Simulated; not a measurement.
# Pr2Si4Au4, PBE +U: a self-consistent calculation at fixed positions

Program: an electronic-structure code (development build), plane waves with its own PAW datasets. The cell matches entry 1510459 of the Crystallography Open Database, at 1.004 times its volume per atom.

## Input

Lengths are in Å, energies in eV and positions fractional. Keys for the starting density, mixing and convergence are left out.

```yaml
crystal:
  lattice:
    - [0.0, 0.0, 10.20410625]
    - [-4.30895674, 4.30895674, 0.0]
    - [2.15447837, 2.15447837, -5.10205312]
  atoms:
    - { symbol: Pr, position: [0.0, 0.0, 0.0] }
    - { symbol: Pr, position: [0.5, 0.5, 0.0] }
    - { symbol: Si, position: [0.39, 0.0, 0.0] }
    - { symbol: Si, position: [0.89, 0.5, 0.0] }
    - { symbol: Si, position: [0.11, 0.5, 0.0] }
    - { symbol: Si, position: [0.61, 0.0, 0.0] }
    - { symbol: Au, position: [0.0, 0.75, 0.5] }
    - { symbol: Au, position: [0.5, 0.25, 0.5] }
    - { symbol: Au, position: [0.0, 0.25, 0.5] }
    - { symbol: Au, position: [0.5, 0.75, 0.5] }
kpoints:
  mp_grid: { grid: [4, 3, 6], shift: [0.0, 0.0, 0.5] }
magnetization:
  spin_polarized: true
scf:
  occupations: { method: methfessel_paxton, width: 0.0104 }
hamiltonian:
  pseudopotentials: { kind: paw }
  xc: pbe
  hubbard:
    projectors: all-electron-ortho-atomic
    sites: [{ species: Pr, l: f, u_eff: 7.03 }]
basis:
  ecutwfc: 420
```

## Result

- Free energy: -69014.3307 eV per cell, -6901.4331 eV per atom (its zero depends on the PAW datasets)
- Energy extrapolated to zero smearing: -69014.3307 eV per cell
- Valence electrons: 118
- k-points at the start of the run: 36 (the crystal's symmetry wasn't imposed)
- Spin: collinear
- Total spin moment of the cell: about 4.3 μB

Electrons near each atom are the smooth valence density's integral over a sphere (radii in Å: Pr 1.40, Si 1.40, Au 1.40). The spheres may overlap, only waves up to 11 Å⁻¹ are summed, and the values aren't ionic charges. The spin moments are the program's own, from other spheres that don't overlap.

| Atom | Electrons | Spin moment, μB |
|---|---|---|
| Pr 1 | 10.36 | 2.03 |
| Pr 2 | 10.36 | 2.03 |
| Si 3 | 3.61 | 0.00 |
| Si 4 | 3.61 | 0.00 |
| Si 5 | 3.61 | 0.00 |
| Si 6 | 3.61 | 0.00 |
| Au 7 | 18.02 | 0.00 |
| Au 8 | 18.02 | 0.00 |
| Au 9 | 18.02 | 0.00 |
| Au 10 | 18.02 | 0.00 |

Long-wave Fourier components of the smooth valence density, as its integral over the cell times exp(-iG·r), in electrons:

| h k l | d, Å | Re | Im |
|---|---|---|---|
| 2 0 -1 | 5.102 | -42.9 | 0.00 |
| 1 1 0 | 3.970 | 9.35 | 0.00 |
| 1 -1 0 | 3.970 | 9.35 | 0.00 |
| 1 1 -1 | 3.970 | 9.35 | 0.00 |
| 1 -1 -1 | 3.970 | 9.35 | 0.00 |
| 0 0 1 | 3.047 | -31.8 | 0.00 |
| 0 2 0 | 3.047 | -31.7 | 0.00 |
| 3 1 -1 | 2.670 | 10.4 | 0.00 |
| 3 -1 -1 | 2.670 | 10.4 | 0.00 |
| 3 1 -2 | 2.670 | 10.4 | 0.00 |
| 3 -1 -2 | 2.670 | 10.4 | 0.00 |
| 2 0 0 | 2.616 | 50.2 | 0.00 |
| 2 2 -1 | 2.616 | 50.3 | 0.00 |
| 2 -2 -1 | 2.616 | 50.3 | 0.00 |

This state isn't known to be the ground state. An open f shell has many self-consistent states, and a run often ends in a higher one.
